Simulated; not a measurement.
# Cd2In4S8, a composed functional: a self-consistent calculation at fixed positions

Program: an electronic-structure code (development build), plane waves with its own PAW datasets. The cell is strained, with displaced atoms. It was generated, and needn't be a real material.

## Input

Lengths are in Å, energies in eV and positions fractional. Keys for the starting density, mixing and convergence are left out.

```yaml
crystal:
  lattice:
    - [0.064165, 5.442285, 5.404526]
    - [5.408552, 0.057783, 5.410907]
    - [5.383478, 5.423592, 0.082858]
  atoms:
    - { symbol: Cd, position: [0.990246, 0.98537, 0.016282] }
    - { symbol: Cd, position: [0.232947, 0.253177, 0.263076] }
    - { symbol: In, position: [0.628969, 0.641133, 0.627581] }
    - { symbol: In, position: [0.10584, 0.63675, 0.643918] }
    - { symbol: In, position: [0.606954, 0.629976, 0.153544] }
    - { symbol: In, position: [0.625166, 0.112534, 0.625278] }
    - { symbol: S, position: [0.381797, 0.375442, 0.375284] }
    - { symbol: S, position: [0.396566, 0.880131, 0.850221] }
    - { symbol: S, position: [0.391723, 0.360777, 0.850392] }
    - { symbol: S, position: [0.876776, 0.38525, 0.874343] }
    - { symbol: S, position: [0.843243, 0.398807, 0.387152] }
    - { symbol: S, position: [0.895629, 0.858456, 0.842988] }
    - { symbol: S, position: [0.391281, 0.824414, 0.39427] }
    - { symbol: S, position: [0.869355, 0.839671, 0.416274] }
kpoints:
  mp_grid: { grid: [3, 3, 3], shift: [0.0, 0.0, 0.0] }
magnetization:
  spin_polarized: false
scf:
  occupations: { method: fermi_dirac, width: 0.0673 }
  lower_state_search: "off"
hamiltonian:
  pseudopotentials: { kind: paw }
  xc: { exchange: r2scan, correlation: pbe }
basis:
  ecutwfc: 500
```

## Result

- Free energy: -46239.7726 eV per cell, -3302.8409 eV per atom (its zero depends on the PAW datasets)
- Energy extrapolated to zero smearing: -46239.7726 eV per cell
- Valence electrons: 140
- k-points at the start of the run: 14
- Spin: not polarised

Electrons near each atom are the smooth valence density's integral over a sphere (radii in Å: Cd 1.40, In 1.40, S 1.32). The spheres may overlap, only waves up to 11 Å⁻¹ are summed, and the values aren't ionic charges.

| Atom | Electrons |
|---|---|
| Cd 1 | 18.75 |
| Cd 2 | 18.77 |
| In 3 | 11.48 |
| In 4 | 11.54 |
| In 5 | 11.40 |
| In 6 | 11.39 |
| S 7 | 5.43 |
| S 8 | 5.48 |
| S 9 | 5.40 |
| S 10 | 5.41 |
| S 11 | 5.47 |
| S 12 | 5.55 |
| S 13 | 5.53 |
| S 14 | 5.57 |

Long-wave Fourier components of the smooth valence density, as the integral over the cell of the density times exp(-iG·r), in electrons:

| h k l | d, Å | Re | Im |
|---|---|---|---|
| 1 1 1 | 6.289 | 0.76 | 0.82 |
| 0 1 0 | 6.200 | 1.10 | 3.78 |
| 1 0 0 | 6.189 | 2.61 | 0.85 |
| 0 0 1 | 6.161 | -3.09 | -0.78 |
| 1 0 1 | 5.404 | 1.01 | -1.10 |
| 1 1 0 | 5.365 | -2.61 | 1.24 |
| 0 1 1 | 5.363 | -1.10 | 1.44 |
| 2 1 1 | 3.834 | 30.6 | 5.32 |
| 1 2 1 | 3.825 | 30.9 | -0.70 |
| 1 1 2 | 3.820 | 31.3 | -0.65 |
| 1 -1 0 | 3.793 | 30.8 | 0.45 |
| 0 1 -1 | 3.781 | 30.9 | -2.59 |
| 1 0 -1 | 3.762 | 30.9 | -0.79 |
| 2 1 2 | 3.278 | 22.7 | -27.5 |

This state isn't known to be the ground state.
